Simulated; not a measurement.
# Rh4Tm2, r2SCAN: a self-consistent calculation at fixed positions

Program: an electronic-structure code (development build), plane waves with its own PAW datasets. The cell is a known structure type with other elements put in, at an estimated volume. It was generated, and needn't be a real material.

## Input

Lengths are in Å, energies in eV and positions fractional. Keys for the starting density, mixing and convergence are left out.

```yaml
crystal:
  lattice:
    - [0.0, 3.787443, 3.787443]
    - [3.787443, 0.0, 3.787443]
    - [3.787443, 3.787443, 0.0]
  atoms:
    - { symbol: Rh, position: [0.625, 0.625, 0.625] }
    - { symbol: Rh, position: [0.125, 0.625, 0.625] }
    - { symbol: Rh, position: [0.625, 0.625, 0.125] }
    - { symbol: Rh, position: [0.625, 0.125, 0.625] }
    - { symbol: Tm, position: [0.0, 0.0, 0.0] }
    - { symbol: Tm, position: [0.25, 0.25, 0.25] }
kpoints:
  mp_grid: { grid: [4, 4, 4], shift: [0.0, 0.0, 0.0] }
magnetization:
  spin_polarized: false
scf:
  occupations: { method: fermi_dirac, width: 0.0386 }
  lower_state_search: standard
hamiltonian:
  pseudopotentials: { kind: paw }
  xc: r2scan
basis:
  ecutwfc: 500
```

## Result

- Free energy: -51508.4045 eV per cell, -8584.7341 eV per atom (its zero depends on the PAW datasets)
- Energy extrapolated to zero smearing: -51508.3193 eV per cell
- Valence electrons: 114
- k-points at the start of the run: 36 (the crystal's symmetry wasn't imposed)
- Spin: not polarised

Electrons near each atom are the smooth valence density's integral over a sphere (radii in Å: Rh 1.40, Tm 1.40). The spheres may overlap, only waves up to 11 Å⁻¹ are summed, and the values aren't ionic charges.

| Atom | Electrons |
|---|---|
| Rh 1 | 16.42 |
| Rh 2 | 16.42 |
| Rh 3 | 16.42 |
| Rh 4 | 16.42 |
| Tm 5 | 20.88 |
| Tm 6 | 20.88 |

Long-wave Fourier components of the smooth valence density, as its integral over the cell times exp(-iG·r), in electrons:

| h k l | d, Å | Re | Im |
|---|---|---|---|
| 0 0 1 | 4.373 | -0.44 | 0.44 |
| 0 1 0 | 4.373 | -0.44 | 0.44 |
| 1 0 0 | 4.373 | -0.44 | 0.44 |
| 1 1 1 | 4.373 | -0.44 | -0.44 |
| 0 1 -1 | 2.678 | 29.2 | 0.00 |
| 1 0 -1 | 2.678 | 29.2 | 0.00 |
| 1 1 2 | 2.678 | 29.2 | 0.00 |
| 1 2 1 | 2.678 | 29.2 | 0.00 |
| 1 -1 0 | 2.678 | 29.2 | 0.00 |
| 2 1 1 | 2.678 | 29.2 | 0.00 |
| 0 1 2 | 2.284 | 24.5 | 24.5 |
| 0 2 1 | 2.284 | 24.5 | 24.5 |
| 1 0 2 | 2.284 | 24.5 | 24.5 |
| 1 1 -1 | 2.284 | 24.5 | -24.5 |

This state isn't known to be the ground state.
